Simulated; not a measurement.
# BSc2, PBE: a self-consistent calculation at fixed positions

Program: an electronic-structure code (development build), plane waves with its own PAW datasets. The system is an isolated atom, molecule or cluster in a periodic box.

## Input

Lengths are in Å, energies in eV and positions fractional. Keys for the starting density, mixing and convergence are left out.

```yaml
crystal:
  lattice:
    - [9.656618, 0.0, 0.0]
    - [0.0, 11.322097, 0.0]
    - [0.0, 0.0, 12.289744]
  atoms:
    - { symbol: B, position: [0.478339385, 0.407975698, 0.52871476] }
    - { symbol: Sc, position: [0.521660615, 0.592024302, 0.624146725] }
    - { symbol: Sc, position: [0.483568473, 0.553773443, 0.375853275] }
kpoints:
  mp_grid: { grid: [1, 1, 1], shift: [0.0, 0.0, 0.0] }
magnetization:
  spin_polarized: false
scf:
  occupations: { method: fermi_dirac, width: 0.0321 }
  lower_state_search: "off"
hamiltonian:
  pseudopotentials: { kind: paw }
  xc: pbe
total_charge: 1
basis:
  ecutwfc: 420
```

## Result

- Free energy: -4414.8754 eV per cell, -1471.6251 eV per atom (its zero depends on the PAW datasets)
- Energy extrapolated to zero smearing: -4414.8628 eV per cell
- Valence electrons: 24
- k-points at the start of the run: 1
- Spin: not polarised

Electrons near each atom are the smooth valence density's integral over a sphere (radii in Å: B 1.15, Sc 1.40). The spheres may overlap, only waves up to 11 Å⁻¹ are summed, and the values aren't ionic charges.

| Atom | Electrons |
|---|---|
| B 1 | 2.14 |
| Sc 2 | 9.31 |
| Sc 3 | 9.29 |

Long-wave Fourier components of the smooth valence density, as its integral over the cell times exp(-iG·r), in electrons:

| h k l | d, Å | Re | Im |
|---|---|---|---|
| 0 0 1 | 12.290 | -17.5 | 0.56 |
| 0 1 0 | 11.322 | -20.3 | 7.01 |
| 1 0 0 | 9.657 | -22.4 | -0.08 |
| 0 1 1 | 8.327 | 13.7 | -4.30 |
| 0 1 -1 | 8.327 | 15.9 | -4.75 |
| 1 0 1 | 7.593 | 14.9 | -0.33 |
| 1 0 -1 | 7.593 | 17.8 | 0.63 |
| 1 1 0 | 7.347 | 18.4 | -6.50 |
| 1 -1 0 | 7.347 | 19.6 | 6.86 |
| 1 1 1 | 6.306 | -11.1 | 3.19 |
| 1 1 -1 | 6.306 | -15.7 | 5.09 |
| 1 -1 1 | 6.306 | -14.1 | -4.09 |
| 1 -1 -1 | 6.306 | -14.4 | -4.96 |
| 0 0 2 | 6.145 | 3.33 | -0.90 |

This state isn't known to be the ground state.
